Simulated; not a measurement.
# GaMn3P, r2SCAN with spin-orbit coupling: a self-consistent calculation at fixed positions

Program: an electronic-structure code (development build), plane waves with its own PAW datasets. The cell is a known structure type with other elements put in, at an estimated volume. It was generated, and needn't be a real material.

## Input

Lengths are in Å, energies in eV and positions fractional. Keys for the starting density, mixing and convergence are left out.

```yaml
crystal:
  lattice:
    - [4.085483, 0.0, 0.0]
    - [0.0, 4.085483, 0.0]
    - [0.0, 0.0, 4.085483]
  atoms:
    - { symbol: Ga, position: [0.0, 0.0, 0.0] }
    - { symbol: Mn, position: [0.0, 0.5, 0.5] }
    - { symbol: Mn, position: [0.5, 0.0, 0.5] }
    - { symbol: Mn, position: [0.5, 0.5, 0.0] }
    - { symbol: P, position: [0.5, 0.5, 0.5] }
kpoints:
  mp_grid: { grid: [5, 5, 5], shift: [0.5, 0.5, 0.5] }
magnetization:
  noncollinear: true
  spin_orbit: true
scf:
  occupations: { method: fermi_dirac }
hamiltonian:
  pseudopotentials: { kind: paw_fr }
  xc: r2scan
basis:
  ecutwfc: 500
```

## Result

- Free energy: -16252.1469 eV per cell, -3250.4294 eV per atom (its zero depends on the PAW datasets)
- Energy extrapolated to zero smearing: -16252.0113 eV per cell
- Valence electrons: 63
- k-points at the start of the run: 10
- Spin: spinor wavefunctions, with every site's spin moment under 0.01 μB

Electrons near each atom are the smooth valence density's integral over a sphere (radii in Å: Ga 1.40, Mn 1.40, P 1.39). The spheres may overlap, only waves up to 11 Å⁻¹ are summed, and the values aren't ionic charges.

| Atom | Electrons |
|---|---|
| Ga 1 | 11.86 |
| Mn 2 | 15.07 |
| Mn 3 | 15.07 |
| Mn 4 | 15.07 |
| P 5 | 6.89 |

Long-wave Fourier components of the smooth valence density, as its integral over the cell times exp(-iG·r), in electrons:

| h k l | d, Å | Re | Im |
|---|---|---|---|
| 0 0 1 | 4.085 | -4.66 | 0.00 |
| 0 1 0 | 4.085 | -4.66 | 0.00 |
| 1 0 0 | 4.085 | -4.66 | 0.00 |
| 0 1 1 | 2.889 | 0.39 | 0.00 |
| 0 1 -1 | 2.889 | 0.39 | 0.00 |
| 1 0 1 | 2.889 | 0.39 | 0.00 |
| 1 0 -1 | 2.889 | 0.39 | 0.00 |
| 1 1 0 | 2.889 | 0.39 | 0.00 |
| 1 -1 0 | 2.889 | 0.39 | 0.00 |
| 1 1 1 | 2.359 | 33.0 | 0.00 |
| 1 1 -1 | 2.359 | 33.0 | 0.00 |
| 1 -1 1 | 2.359 | 33.0 | 0.00 |
| 1 -1 -1 | 2.359 | 33.0 | 0.00 |
| 0 0 2 | 2.043 | 30.4 | 0.00 |

A later search on this cell and these settings reached a state 409 meV per atom lower, so the state above isn't the ground state.
